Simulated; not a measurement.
# Ru3S2In2, PBE: a self-consistent calculation at fixed positions

Program: an electronic-structure code (development build), plane waves with its own PAW datasets. The cell is a known structure type with other elements put in, then strained and with its atoms displaced. It was generated, and needn't be a real material.

## Input

Lengths are in Å, energies in eV and positions fractional. Keys for the starting density, mixing and convergence are left out.

```yaml
crystal:
  lattice:
    - [2.66994, 4.863564, -0.05915]
    - [-2.697315, 4.879369, -0.066035]
    - [0.014748, -3.306674, 4.614686]
  atoms:
    - { symbol: Ru, position: [0.020121, 0.981622, 0.506868] }
    - { symbol: Ru, position: [0.484064, 0.008612, 0.468186] }
    - { symbol: Ru, position: [0.026091, 0.526232, 0.511827] }
    - { symbol: S, position: [0.309842, 0.27133, 0.898381] }
    - { symbol: S, position: [0.731938, 0.698374, 0.165315] }
    - { symbol: In, position: [0.473252, 0.512765, 0.513949] }
    - { symbol: In, position: [0.964189, 0.04001, 0.960445] }
kpoints:
  mp_grid: { grid: [4, 4, 4], shift: [0.0, 0.5, 0.0] }
magnetization:
  spin_polarized: false
scf:
  occupations: { method: fermi_dirac, width: 0.0319 }
  lower_state_search: "off"
hamiltonian:
  pseudopotentials: { kind: paw }
  xc: pbe
basis:
  ecutwfc: 420
```

## Result

- Free energy: -30635.0981 eV per cell, -4376.4426 eV per atom (its zero depends on the PAW datasets)
- Energy extrapolated to zero smearing: -30635.0890 eV per cell
- Valence electrons: 86
- k-points at the start of the run: 32
- Spin: not polarised

Electrons near each atom are the smooth valence density's integral over a sphere (radii in Å: Ru 1.40, S 1.32, In 1.40). The spheres may overlap, only waves up to 11 Å⁻¹ are summed, and the values aren't ionic charges.

| Atom | Electrons |
|---|---|
| Ru 1 | 15.56 |
| Ru 2 | 15.51 |
| Ru 3 | 15.67 |
| S 4 | 5.41 |
| S 5 | 6.00 |
| In 6 | 11.76 |
| In 7 | 11.60 |

Long-wave Fourier components of the smooth valence density, as its integral over the cell times exp(-iG·r), in electrons:

| h k l | d, Å | Re | Im |
|---|---|---|---|
| 1 1 -1 | 4.627 | 9.87 | -10.4 |
| 0 0 1 | 4.572 | -32.6 | 1.18 |
| 0 1 0 | 4.437 | 10.5 | 1.03 |
| 1 0 0 | 4.423 | 10.3 | -4.13 |
| 1 1 0 | 3.923 | 0.71 | 4.01 |
| 0 1 -1 | 3.910 | -0.17 | -6.20 |
| 1 0 -1 | 3.890 | -0.08 | 2.47 |
| 1 1 -2 | 2.838 | 6.99 | 4.91 |
| 1 2 -1 | 2.785 | 9.03 | -1.23 |
| 2 1 -1 | 2.771 | 8.25 | -0.16 |
| 1 0 1 | 2.754 | 6.49 | 9.12 |
| 0 1 1 | 2.753 | 7.27 | -5.47 |
| 1 -1 0 | 2.684 | 7.77 | 0.39 |
| 1 2 -2 | 2.404 | 8.06 | -2.48 |

This state isn't known to be the ground state.
